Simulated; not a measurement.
# O4H2Fe2, LDA: a self-consistent calculation at fixed positions

Program: an electronic-structure code (development build), plane waves with its own PAW datasets. The cell is a known structure type with other elements put in, at an estimated volume. It was generated, and needn't be a real material.

## Input

Lengths are in Å, energies in eV and positions fractional. Keys for the starting density, mixing and convergence are left out.

```yaml
crystal:
  lattice:
    - [4.91008498, 0.0, 0.0]
    - [0.0, 4.36496755, 0.0]
    - [0.0, 0.0, 2.98554934]
  atoms:
    - { symbol: O, position: [0.616, 0.991, 0.0] }
    - { symbol: O, position: [0.116, 0.009, 0.5] }
    - { symbol: H, position: [0.492, 0.178, 0.0] }
    - { symbol: H, position: [0.992, 0.822, 0.5] }
    - { symbol: Fe, position: [0.0, 0.25, 0.0], spin: 4, spin_axis: [1.0, 0.0, 0.0] }
    - { symbol: Fe, position: [0.5, 0.75, 0.5], spin: 4, spin_axis: [-0.5, 0.86602, 0.0] }
    - { symbol: O, position: [0.306, 0.486, 0.0] }
    - { symbol: O, position: [0.806, 0.514, 0.5] }
kpoints:
  mp_grid: { grid: [4, 4, 6], shift: [0.0, 0.5, 0.5] }
magnetization:
  noncollinear: true
  spin_orbit: false
scf:
  occupations: { method: fermi_dirac }
hamiltonian:
  pseudopotentials: { kind: paw }
  xc: lda
basis:
  ecutwfc: 420
```

## Result

- Free energy: -11090.7439 eV per cell, -1386.3430 eV per atom (its zero depends on the PAW datasets)
- Energy extrapolated to zero smearing: -11090.7051 eV per cell
- Valence electrons: 58
- k-points at the start of the run: 18
- Spin: spinor wavefunctions
- Total spin moment of the cell: about (0.0, 0.0, 0.0) μB

Electrons near each atom are the smooth valence density's integral over a sphere (radii in Å: O 0.95, H 0.66, Fe 1.40). The spheres may overlap, only waves up to 11 Å⁻¹ are summed, and the values aren't ionic charges. The spin moments are the program's own, under a smooth weight round each atom that overlaps its neighbours', so an atom can show some of a neighbour's spin and they needn't add up to the total.

| Atom | Electrons | Spin moment (x, y, z), μB |
|---|---|---|
| O 1 | 5.87 | -0.35, 0.20, 0.00 |
| O 2 | 5.87 | 0.35, -0.20, 0.00 |
| H 3 | 0.95 | -0.06, 0.04, 0.00 |
| H 4 | 0.95 | 0.06, -0.04, 0.00 |
| Fe 5 | 16.31 | 2.77, -1.60, 0.00 |
| Fe 6 | 16.31 | -2.77, 1.60, 0.00 |
| O 7 | 5.64 | 0.14, -0.08, 0.00 |
| O 8 | 5.64 | -0.14, 0.08, 0.00 |

Long-wave Fourier components of the smooth valence density, as its integral over the cell times exp(-iG·r), in electrons:

| h k l | d, Å | Re | Im |
|---|---|---|---|
| 0 1 0 | 4.365 | 0.55 | 0.00 |
| 1 1 0 | 3.262 | -1.17 | -22.6 |
| 1 -1 0 | 3.262 | 1.17 | 22.6 |
| 1 0 1 | 2.551 | 10.9 | -2.19 |
| 1 0 -1 | 2.551 | 10.9 | -2.19 |
| 0 1 1 | 2.464 | 0.00 | -20.9 |
| 0 1 -1 | 2.464 | 0.00 | -20.9 |
| 2 0 0 | 2.455 | 15.8 | -2.67 |
| 1 1 1 | 2.202 | -3.11 | 10.8 |
| 1 1 -1 | 2.202 | -3.11 | 10.8 |
| 1 -1 1 | 2.202 | -3.11 | 10.8 |
| 1 -1 -1 | 2.202 | -3.11 | 10.8 |
| 0 2 0 | 2.183 | -5.26 | 0.00 |
| 2 1 0 | 2.140 | 6.02 | -10.7 |

This state isn't known to be the ground state.
